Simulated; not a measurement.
# SiNiSb, PBE: a self-consistent calculation at fixed positions

Program: an electronic-structure code (development build), plane waves with its own PAW datasets. The cell is a known structure type with other elements put in, then strained and with its atoms displaced. It was generated, and needn't be a real material.

## Input

Lengths are in Å, energies in eV and positions fractional. Keys for the starting density, mixing and convergence are left out.

```yaml
crystal:
  lattice:
    - [-0.017482, 2.937406, 2.981412]
    - [2.947439, -0.004505, 2.968435]
    - [2.947885, 2.924875, -0.004951]
  atoms:
    - { symbol: Si, position: [0.496865, 0.526503, 0.512257] }
    - { symbol: Ni, position: [0.237144, 0.24865, 0.24941] }
    - { symbol: Sb, position: [0.980106, 0.998548, 0.010249] }
kpoints:
  mp_grid: { grid: [5, 5, 5], shift: [0.0, 0.5, 0.0] }
magnetization:
  spin_polarized: false
scf:
  occupations: { method: cold, width: 0.2831 }
  lower_state_search: "off"
hamiltonian:
  pseudopotentials: { kind: paw }
  xc: pbe
basis:
  ecutwfc: 420
```

## Result

- Free energy: -12959.9991 eV per cell, -4319.9997 eV per atom (its zero depends on the PAW datasets)
- Energy extrapolated to zero smearing: -12959.9964 eV per cell
- Valence electrons: 37
- k-points at the start of the run: 63
- Spin: not polarised

Electrons near each atom are the smooth valence density's integral over a sphere (radii in Å: Si 1.40, Ni 1.38, Sb 1.40). The spheres may overlap, only waves up to 11 Å⁻¹ are summed, and the values aren't ionic charges.

| Atom | Electrons |
|---|---|
| Si 1 | 3.30 |
| Ni 2 | 18.06 |
| Sb 3 | 13.32 |

Long-wave Fourier components of the smooth valence density, as its integral over the cell times exp(-iG·r), in electrons:

| h k l | d, Å | Re | Im |
|---|---|---|---|
| 1 0 0 | 3.429 | 9.43 | -13.3 |
| 0 0 1 | 3.410 | 8.36 | -15.0 |
| 0 1 0 | 3.409 | 8.47 | -14.1 |
| 1 1 1 | 3.402 | 6.97 | 15.4 |
| 1 1 0 | 2.977 | -3.79 | -0.19 |
| 0 1 1 | 2.956 | -3.82 | -0.90 |
| 1 0 1 | 2.933 | -3.78 | -0.67 |
| 1 0 -1 | 2.104 | 17.0 | 2.01 |
| 2 1 1 | 2.092 | 16.8 | 3.05 |
| 1 2 1 | 2.091 | 17.0 | 1.55 |
| 1 -1 0 | 2.088 | 16.9 | 1.50 |
| 0 1 -1 | 2.087 | 17.0 | 0.50 |
| 1 1 2 | 2.076 | 16.9 | 1.05 |
| 2 1 0 | 1.797 | 3.44 | 10.6 |

This state isn't known to be the ground state.
